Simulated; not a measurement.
# Ti2Ge2Tb2, PBE: a self-consistent calculation at fixed positions

Program: an electronic-structure code (development build), plane waves with its own PAW datasets. The cell is a known structure type with other elements put in, then strained and with its atoms displaced. It was generated, and needn't be a real material.

## Input

Lengths are in Å, energies in eV and positions fractional. Keys for the starting density, mixing and convergence are left out.

```yaml
crystal:
  lattice:
    - [4.051566, 0.113538, 0.053724]
    - [0.113538, 3.9129, 0.022543]
    - [0.102428, 0.042979, 7.631192]
  atoms:
    - { symbol: Ti, position: [0.756991, 0.250193, 0.997105] }
    - { symbol: Ti, position: [0.245159, 0.766606, 0.984753] }
    - { symbol: Ge, position: [0.262062, 0.23739, 0.212764] }
    - { symbol: Ge, position: [0.732346, 0.772968, 0.764882] }
    - { symbol: Tb, position: [0.245809, 0.252488, 0.654058] }
    - { symbol: Tb, position: [0.748912, 0.747236, 0.343442] }
kpoints:
  mp_grid: { grid: [5, 5, 3], shift: [0.0, 0.5, 0.0] }
magnetization:
  spin_polarized: false
scf:
  occupations: { method: fermi_dirac }
  lower_state_search: "off"
hamiltonian:
  pseudopotentials: { kind: paw }
  xc: pbe
basis:
  ecutwfc: 420
```

## Result

- Free energy: -33470.1386 eV per cell, -5578.3564 eV per atom (its zero depends on the PAW datasets)
- Energy extrapolated to zero smearing: -33469.3016 eV per cell
- Valence electrons: 90
- k-points at the start of the run: 38
- Spin: not polarised

Electrons near each atom are the smooth valence density's integral over a sphere (radii in Å: Ti 1.40, Ge 1.40, Tb 1.40). The spheres may overlap, only waves up to 11 Å⁻¹ are summed, and the values aren't ionic charges.

| Atom | Electrons |
|---|---|
| Ti 1 | 11.08 |
| Ti 2 | 11.09 |
| Ge 3 | 13.28 |
| Ge 4 | 13.30 |
| Tb 5 | 16.93 |
| Tb 6 | 16.90 |

Long-wave Fourier components of the smooth valence density, as its integral over the cell times exp(-iG·r), in electrons:

| h k l | d, Å | Re | Im |
|---|---|---|---|
| 0 0 1 | 7.629 | 6.82 | 1.41 |
| 1 0 0 | 4.045 | -1.17 | -0.04 |
| 0 1 0 | 3.908 | 2.98 | -0.13 |
| 0 0 2 | 3.814 | -13.8 | -1.14 |
| 1 0 1 | 3.614 | 1.71 | -1.29 |
| 1 0 -1 | 3.536 | -1.30 | -1.27 |
| 0 1 1 | 3.493 | 1.61 | -0.57 |
| 0 1 -1 | 3.464 | 1.23 | -2.18 |
| 1 1 0 | 2.894 | -27.6 | -0.95 |
| 1 0 2 | 2.812 | -23.2 | -1.17 |
| 0 1 2 | 2.744 | -28.0 | -1.20 |
| 1 0 -2 | 2.740 | 26.8 | -0.83 |
| 1 -1 0 | 2.734 | 26.2 | 0.63 |
| 1 1 1 | 2.730 | 22.1 | 0.08 |

This state isn't known to be the ground state.
